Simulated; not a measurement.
# Au6Si2Sr2, PBE: a self-consistent calculation at fixed positions

Program: an electronic-structure code (development build), plane waves with its own PAW datasets. The cell is a known structure type with other elements put in, then strained and with its atoms displaced. It was generated, and needn't be a real material.

## Input

Lengths are in Å, energies in eV and positions fractional. Keys for the starting density, mixing and convergence are left out.

```yaml
crystal:
  lattice:
    - [6.054986, -0.001607, 0.005035]
    - [-0.001607, 6.079384, -0.011146]
    - [0.004409, -0.009761, 5.397407]
  atoms:
    - { symbol: Au, position: [0.998167, 0.462281, 0.496493] }
    - { symbol: Au, position: [0.01294, 0.989914, 0.443971] }
    - { symbol: Au, position: [0.48035, 0.997012, 0.495975] }
    - { symbol: Au, position: [0.529818, 0.519093, 0.539568] }
    - { symbol: Au, position: [0.269172, 0.246529, 0.804023] }
    - { symbol: Au, position: [0.758951, 0.774224, 0.185613] }
    - { symbol: Si, position: [0.247423, 0.264075, 0.255519] }
    - { symbol: Si, position: [0.766229, 0.735394, 0.72711] }
    - { symbol: Sr, position: [0.25078, 0.745243, 0.00151] }
    - { symbol: Sr, position: [0.744085, 0.26029, 0.972334] }
kpoints:
  mp_grid: { grid: [3, 3, 4], shift: [0.0, 0.0, 0.0] }
magnetization:
  spin_polarized: false
scf:
  occupations: { method: fermi_dirac }
  lower_state_search: "off"
hamiltonian:
  pseudopotentials: { kind: paw }
  xc: pbe
basis:
  ecutwfc: 420
```

## Result

- Free energy: -87259.6806 eV per cell, -8725.9681 eV per atom (its zero depends on the PAW datasets)
- Energy extrapolated to zero smearing: -87259.6216 eV per cell
- Valence electrons: 142
- k-points at the start of the run: 19
- Spin: not polarised

Electrons near each atom are the smooth valence density's integral over a sphere (radii in Å: Au 1.40, Si 1.40, Sr 1.40). The spheres may overlap, only waves up to 11 Å⁻¹ are summed, and the values aren't ionic charges.

| Atom | Electrons |
|---|---|
| Au 1 | 18.09 |
| Au 2 | 18.10 |
| Au 3 | 18.02 |
| Au 4 | 18.12 |
| Au 5 | 18.11 |
| Au 6 | 18.11 |
| Si 7 | 3.77 |
| Si 8 | 3.86 |
| Sr 9 | 8.08 |
| Sr 10 | 8.09 |

Long-wave Fourier components of the smooth valence density, as its integral over the cell times exp(-iG·r), in electrons:

| h k l | d, Å | Re | Im |
|---|---|---|---|
| 0 1 0 | 6.079 | 2.18 | -0.72 |
| 1 0 0 | 6.055 | -0.69 | -0.03 |
| 0 0 1 | 5.397 | -37.1 | -0.78 |
| 1 -1 0 | 4.291 | 20.9 | -2.69 |
| 1 1 0 | 4.289 | -20.6 | -5.81 |
| 0 1 -1 | 4.043 | -23.3 | 11.6 |
| 1 0 1 | 4.032 | 20.0 | -9.97 |
| 0 1 1 | 4.029 | 24.0 | -9.06 |
| 1 0 -1 | 4.026 | -20.9 | 11.3 |
| 1 -1 1 | 3.365 | 2.75 | -0.66 |
| 1 1 -1 | 3.360 | 0.39 | 10.9 |
| 1 1 1 | 3.356 | 4.66 | 9.97 |
| 1 -1 -1 | 3.353 | -3.19 | 1.86 |
| 0 2 0 | 3.040 | 11.1 | 7.85 |

This state isn't known to be the ground state.
